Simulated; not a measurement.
# Se6P2Au2, PBE: a self-consistent calculation at fixed positions

Program: an electronic-structure code (development build), plane waves with its own PAW datasets. The cell is a known structure type with other elements put in, then strained and with its atoms displaced. It was generated, and needn't be a real material.

## Input

Lengths are in Å, energies in eV and positions fractional. Keys for the starting density, mixing and convergence are left out.

```yaml
crystal:
  lattice:
    - [6.557017, 0.007707, -0.128399]
    - [-3.192279, 5.640504, 0.075242]
    - [-2.158569, -2.007435, 6.845883]
  atoms:
    - { symbol: Se, position: [0.072909, 0.334753, 0.188962] }
    - { symbol: Se, position: [0.922823, 0.660063, 0.81122] }
    - { symbol: Se, position: [0.285874, 0.258047, 0.734974] }
    - { symbol: Se, position: [0.706326, 0.749507, 0.256816] }
    - { symbol: Se, position: [0.496753, 0.136537, 0.275273] }
    - { symbol: Se, position: [0.495414, 0.863867, 0.723888] }
    - { symbol: P, position: [0.448851, 0.438199, 0.326253] }
    - { symbol: P, position: [0.537748, 0.557365, 0.669333] }
    - { symbol: Au, position: [0.880089, 0.251154, 0.656299] }
    - { symbol: Au, position: [0.118335, 0.750235, 0.341328] }
kpoints:
  mp_grid: { grid: [4, 4, 3], shift: [0.5, 0.0, 0.5] }
magnetization:
  spin_polarized: false
scf:
  occupations: { method: fermi_dirac }
  lower_state_search: "off"
hamiltonian:
  pseudopotentials: { kind: paw }
  xc: pbe
basis:
  ecutwfc: 420
```

## Result

- Free energy: -60623.5354 eV per cell, -6062.3535 eV per atom (its zero depends on the PAW datasets)
- Energy extrapolated to zero smearing: -60623.4184 eV per cell
- Valence electrons: 144
- k-points at the start of the run: 24
- Spin: not polarised

Electrons near each atom are the smooth valence density's integral over a sphere (radii in Å: Se 1.40, P 1.39, Au 1.40). The spheres may overlap, only waves up to 11 Å⁻¹ are summed, and the values aren't ionic charges.

| Atom | Electrons |
|---|---|
| Se 1 | 15.14 |
| Se 2 | 15.08 |
| Se 3 | 15.20 |
| Se 4 | 15.08 |
| Se 5 | 15.04 |
| Se 6 | 15.02 |
| P 7 | 5.34 |
| P 8 | 5.35 |
| Au 9 | 17.72 |
| Au 10 | 17.70 |

Long-wave Fourier components of the smooth valence density, as its integral over the cell times exp(-iG·r), in electrons:

| h k l | d, Å | Re | Im |
|---|---|---|---|
| 0 0 1 | 6.807 | -18.3 | -0.27 |
| 1 -1 0 | 5.576 | -8.32 | 0.84 |
| 0 1 0 | 5.418 | -3.79 | -0.33 |
| 1 0 -1 | 5.299 | 9.10 | 0.55 |
| 1 0 0 | 5.233 | 7.04 | -0.68 |
| 0 1 -1 | 4.973 | -14.6 | 1.86 |
| 1 -1 -1 | 4.639 | 17.3 | 0.44 |
| 1 -1 1 | 4.048 | 0.68 | -0.49 |
| 0 1 1 | 3.756 | 2.95 | -0.28 |
| 1 0 -2 | 3.584 | 0.94 | 0.36 |
| 1 0 1 | 3.522 | 0.31 | 0.98 |
| 0 0 2 | 3.403 | -74.4 | -1.50 |
| 0 1 -2 | 3.334 | 30.4 | -0.23 |
| 1 1 -1 | 3.281 | -31.6 | -0.39 |

This state isn't known to be the ground state.
